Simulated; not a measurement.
# Sn6Pr2, r2SCAN +U: a self-consistent calculation at fixed positions

Program: an electronic-structure code (development build), plane waves with its own PAW datasets. The cell is a known structure type with other elements put in, at an estimated volume. It was generated, and needn't be a real material.

## Input

Lengths are in Å, energies in eV and positions fractional. Keys for the starting density, mixing and convergence are left out.

```yaml
crystal:
  lattice:
    - [4.81523476, 0.0, 0.0]
    - [0.0, 9.63046953, 0.0]
    - [0.0, 0.0, 4.81523476]
  atoms:
    - { symbol: Sn, position: [0.0, 0.25, 0.5] }
    - { symbol: Sn, position: [0.0, 0.75, 0.5] }
    - { symbol: Sn, position: [0.5, 0.0, 0.5] }
    - { symbol: Sn, position: [0.5, 0.5, 0.5] }
    - { symbol: Sn, position: [0.5, 0.25, 0.0] }
    - { symbol: Sn, position: [0.5, 0.75, 0.0] }
    - { symbol: Pr, position: [0.0, 0.0, 0.0], spin: 2.0 }
    - { symbol: Pr, position: [0.0, 0.5, 0.0], spin: -2.0 }
kpoints:
  mp_grid: { grid: [4, 2, 4], shift: [0.5, 0.5, 0.5] }
magnetization:
  spin_polarized: true
scf:
  occupations: { method: fermi_dirac, width: 0.0183 }
hamiltonian:
  pseudopotentials: { kind: paw }
  xc: r2scan
  hubbard:
    projectors: all-electron-ortho-atomic
    sites: [{ species: Pr, l: f, u: 6.33, j: 0.53 }]
basis:
  ecutwfc: 500
```

## Result

- Free energy: -50132.8804 eV per cell, -6266.6100 eV per atom (its zero depends on the PAW datasets)
- Energy extrapolated to zero smearing: -50132.8801 eV per cell
- Valence electrons: 110
- k-points at the start of the run: 16 (the crystal's symmetry wasn't imposed)
- Spin: collinear
- Total spin moment of the cell: about 0.0 μB

Electrons near each atom are the smooth valence density's integral over a sphere (radii in Å: Sn 1.40, Pr 1.40). The spheres may overlap, only waves up to 11 Å⁻¹ are summed, and the values aren't ionic charges. The spin moments are the program's own, from other spheres that don't overlap.

| Atom | Electrons | Spin moment, μB |
|---|---|---|
| Sn 1 | 12.19 | 0.00 |
| Sn 2 | 12.19 | 0.00 |
| Sn 3 | 12.19 | -0.01 |
| Sn 4 | 12.19 | 0.01 |
| Sn 5 | 12.19 | 0.00 |
| Sn 6 | 12.19 | 0.00 |
| Pr 7 | 10.34 | 2.09 |
| Pr 8 | 10.34 | -2.09 |

Long-wave Fourier components of the smooth valence density, as its integral over the cell times exp(-iG·r), in electrons:

| h k l | d, Å | Re | Im |
|---|---|---|---|
| 0 2 0 | 4.815 | -4.15 | 0.00 |
| 0 0 1 | 4.815 | -4.15 | 0.00 |
| 1 0 0 | 4.815 | -4.15 | 0.00 |
| 0 2 1 | 3.405 | -5.18 | 0.00 |
| 0 2 -1 | 3.405 | -5.18 | 0.00 |
| 1 2 0 | 3.405 | -5.17 | 0.00 |
| 1 -2 0 | 3.405 | -5.17 | 0.00 |
| 1 0 1 | 3.405 | -5.17 | 0.00 |
| 1 0 -1 | 3.405 | -5.17 | 0.00 |
| 1 2 1 | 2.780 | 55.3 | 0.00 |
| 1 2 -1 | 2.780 | 55.3 | 0.00 |
| 1 -2 1 | 2.780 | 55.3 | 0.00 |
| 1 -2 -1 | 2.780 | 55.3 | 0.00 |
| 0 4 0 | 2.408 | 46.7 | 0.00 |

This state isn't known to be the ground state. An open f shell has many self-consistent states, and a run often ends in a higher one.
